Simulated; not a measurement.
# EuRhSn4Si2, RPBE: a self-consistent calculation at fixed positions

Program: an electronic-structure code (development build), plane waves with its own PAW datasets. The cell is a known structure type with other elements put in, then strained and with its atoms displaced. It was generated, and needn't be a real material.

## Input

Lengths are in Å, energies in eV and positions fractional. Keys for the starting density, mixing and convergence are left out.

```yaml
crystal:
  lattice:
    - [4.557157, 0.040523, 0.032919]
    - [0.040523, 4.497513, 0.020272]
    - [0.065342, 0.040238, 9.266895]
  atoms:
    - { symbol: Eu, position: [0.971998, 0.974844, 0.485718] }
    - { symbol: Rh, position: [0.004141, 0.993547, 0.998794] }
    - { symbol: Sn, position: [0.021631, 0.524577, 0.155996] }
    - { symbol: Sn, position: [0.490397, 0.994543, 0.167985] }
    - { symbol: Sn, position: [0.014741, 0.49444, 0.822737] }
    - { symbol: Sn, position: [0.518841, 0.038146, 0.827338] }
    - { symbol: Si, position: [0.478856, 0.506583, 0.337539] }
    - { symbol: Si, position: [0.488961, 0.514977, 0.653699] }
kpoints:
  mp_grid: { grid: [4, 4, 2], shift: [0.0, 0.0, 0.5] }
magnetization:
  spin_polarized: false
scf:
  occupations: { method: cold, width: 0.0548 }
  lower_state_search: "off"
hamiltonian:
  pseudopotentials: { kind: paw }
  xc: rpbe
basis:
  ecutwfc: 420
```

## Result

- Free energy: -40590.0897 eV per cell, -5073.7612 eV per atom (its zero depends on the PAW datasets)
- Energy extrapolated to zero smearing: -40590.0968 eV per cell
- Valence electrons: 98
- k-points at the start of the run: 16
- Spin: not polarised

Electrons near each atom are the smooth valence density's integral over a sphere (radii in Å: Eu 1.40, Rh 1.40, Sn 1.40, Si 1.40). The spheres may overlap, only waves up to 11 Å⁻¹ are summed, and the values aren't ionic charges.

| Atom | Electrons |
|---|---|
| Eu 1 | 14.66 |
| Rh 2 | 16.44 |
| Sn 3 | 12.35 |
| Sn 4 | 12.32 |
| Sn 5 | 12.31 |
| Sn 6 | 12.30 |
| Si 7 | 3.18 |
| Si 8 | 3.18 |

Long-wave Fourier components of the smooth valence density, as its integral over the cell times exp(-iG·r), in electrons:

| h k l | d, Å | Re | Im |
|---|---|---|---|
| 0 0 1 | 9.266 | 22.2 | -0.34 |
| 0 0 2 | 4.633 | 2.29 | 0.63 |
| 1 0 0 | 4.556 | 21.6 | -0.41 |
| 0 1 0 | 4.497 | 21.4 | 2.01 |
| 1 0 1 | 4.112 | 2.20 | -3.46 |
| 1 0 -1 | 4.066 | 5.80 | -2.83 |
| 0 1 1 | 4.059 | 7.25 | -3.51 |
| 0 1 -1 | 4.032 | -0.95 | 0.01 |
| 1 0 2 | 3.272 | 21.4 | 3.51 |
| 0 1 2 | 3.241 | 25.0 | 5.33 |
| 1 1 0 | 3.229 | -10.0 | 8.83 |
| 1 0 -2 | 3.226 | 25.1 | 0.96 |
| 0 1 -2 | 3.213 | 18.5 | 0.10 |
| 1 -1 0 | 3.172 | -10.3 | -0.49 |

This state isn't known to be the ground state.
